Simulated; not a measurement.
# YRu2Ge2, r2SCAN: a self-consistent calculation at fixed positions

Program: an electronic-structure code (development build), plane waves with its own PAW datasets. The cell is strained, with displaced atoms. It was generated, and needn't be a real material.

## Input

Lengths are in Å, energies in eV and positions fractional. Keys for the starting density, mixing and convergence are left out.

```yaml
crystal:
  lattice:
    - [0.137496, 4.09316, -0.012679]
    - [4.101202, 0.137496, -0.07361]
    - [2.205042, 2.130089, -4.946328]
  atoms:
    - { symbol: "Y", position: [0.002339, 0.992912, 0.989059] }
    - { symbol: Ru, position: [0.743074, 0.230687, 0.519443] }
    - { symbol: Ru, position: [0.26325, 0.741773, 0.495191] }
    - { symbol: Ge, position: [0.356874, 0.374839, 0.262141] }
    - { symbol: Ge, position: [0.602984, 0.624504, 0.751371] }
kpoints:
  mp_grid: { grid: [5, 5, 4], shift: [0.5, 0.5, 0.5] }
magnetization:
  spin_polarized: false
scf:
  occupations: { method: fermi_dirac }
  lower_state_search: "off"
hamiltonian:
  pseudopotentials: { kind: paw }
  xc: r2scan
basis:
  ecutwfc: 500
```

## Result

- Free energy: -24249.8954 eV per cell, -4849.9791 eV per atom (its zero depends on the PAW datasets)
- Energy extrapolated to zero smearing: -24249.8499 eV per cell
- Valence electrons: 71
- k-points at the start of the run: 50
- Spin: not polarised

Electrons near each atom are the smooth valence density's integral over a sphere (radii in Å: Y 1.40, Ru 1.40, Ge 1.40). The spheres may overlap, only waves up to 11 Å⁻¹ are summed, and the values aren't ionic charges.

| Atom | Electrons |
|---|---|
| Y 1 | 8.89 |
| Ru 2 | 15.58 |
| Ru 3 | 15.58 |
| Ge 4 | 13.75 |
| Ge 5 | 13.81 |

Long-wave Fourier components of the smooth valence density, as its integral over the cell times exp(-iG·r), in electrons:

| h k l | d, Å | Re | Im |
|---|---|---|---|
| 0 0 1 | 4.901 | -19.1 | 1.80 |
| 0 1 1 | 3.825 | -7.31 | 1.40 |
| 1 0 1 | 3.777 | -8.35 | -0.85 |
| 1 0 0 | 3.766 | -10.4 | -2.02 |
| 0 1 0 | 3.730 | -7.99 | 0.33 |
| 1 1 1 | 2.993 | 5.08 | 1.79 |
| 1 -1 0 | 2.800 | 5.23 | 3.99 |
| 0 1 2 | 2.598 | 15.7 | -0.31 |
| 1 1 2 | 2.588 | 19.5 | 0.23 |
| 1 0 2 | 2.557 | 19.0 | 0.90 |
| 1 0 -1 | 2.546 | 18.9 | 1.82 |
| 1 1 0 | 2.522 | 20.4 | 1.23 |
| 0 1 -1 | 2.511 | 15.0 | 0.22 |
| 1 -1 -1 | 2.453 | 19.0 | -1.52 |

This state isn't known to be the ground state.
